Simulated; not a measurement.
# PbCs2Cl5, a composed functional: a self-consistent calculation at fixed positions

Program: an electronic-structure code (development build), plane waves with its own PAW datasets. The cell is a crystal's, with a point defect. It was generated, and needn't be a real material.

## Input

Lengths are in Å, energies in eV and positions fractional. Keys for the starting density, mixing and convergence are left out.

```yaml
crystal:
  lattice:
    - [-0.000268, 5.24408, 5.238046]
    - [5.249934, -0.002392, 5.240171]
    - [5.246112, 5.242382, 0.00143]
  atoms:
    - { symbol: Pb, position: [0.920328, 0.016423, 0.024811] }
    - { symbol: Cs, position: [0.233099, 0.221283, 0.28914] }
    - { symbol: Cs, position: [0.721241, 0.771814, 0.803974] }
    - { symbol: Cl, position: [0.779327, 0.229272, 0.269876] }
    - { symbol: Cl, position: [0.261175, 0.760483, 0.200788] }
    - { symbol: Cl, position: [0.256562, 0.771651, 0.720642] }
    - { symbol: Cl, position: [0.242529, 0.229714, 0.762066] }
    - { symbol: Cl, position: [0.773788, 0.758242, 0.23399] }
kpoints:
  mp_grid: { grid: [3, 3, 3], shift: [0.5, 0.0, 0.0] }
magnetization:
  spin_polarized: false
scf:
  occupations: { method: methfessel_paxton, width: 0.2742 }
  lower_state_search: "off"
hamiltonian:
  pseudopotentials: { kind: paw }
  xc: { exchange: { pbe: 0.14, b88: 0.86 }, correlation: pbe }
basis:
  ecutwfc: 420
```

## Result

- Free energy: -28748.0566 eV per cell, -3593.5071 eV per atom (its zero depends on the PAW datasets)
- Energy extrapolated to zero smearing: -28748.0529 eV per cell
- Valence electrons: 67
- k-points at the start of the run: 14
- Spin: not polarised

Electrons near each atom are the smooth valence density's integral over a sphere (radii in Å: Pb 1.40, Cs 1.40, Cl 1.28). The spheres may overlap, only waves up to 11 Å⁻¹ are summed, and the values aren't ionic charges.

| Atom | Electrons |
|---|---|
| Pb 1 | 12.14 |
| Cs 2 | 6.69 |
| Cs 3 | 6.70 |
| Cl 4 | 6.21 |
| Cl 5 | 6.20 |
| Cl 6 | 6.15 |
| Cl 7 | 6.14 |
| Cl 8 | 6.40 |

Long-wave Fourier components of the smooth valence density, as its integral over the cell times exp(-iG·r), in electrons:

| h k l | d, Å | Re | Im |
|---|---|---|---|
| 0 1 0 | 6.058 | 16.6 | 5.01 |
| 1 0 0 | 6.055 | 11.2 | -1.18 |
| 1 1 1 | 6.054 | 10.1 | -3.06 |
| 0 0 1 | 6.052 | 13.0 | -7.61 |
| 0 1 1 | 5.248 | 4.60 | 2.02 |
| 1 0 1 | 5.244 | 15.3 | 2.81 |
| 1 1 0 | 5.238 | 4.13 | 0.29 |
| 1 -1 0 | 3.711 | 11.3 | 6.36 |
| 1 2 1 | 3.709 | 3.49 | 1.31 |
| 1 1 2 | 3.708 | 12.7 | -4.13 |
| 0 1 -1 | 3.707 | 12.5 | 4.22 |
| 1 0 -1 | 3.706 | 1.23 | 9.19 |
| 2 1 1 | 3.706 | 10.4 | 4.42 |
| 0 2 1 | 3.165 | 4.14 | 1.57 |

This state isn't known to be the ground state.
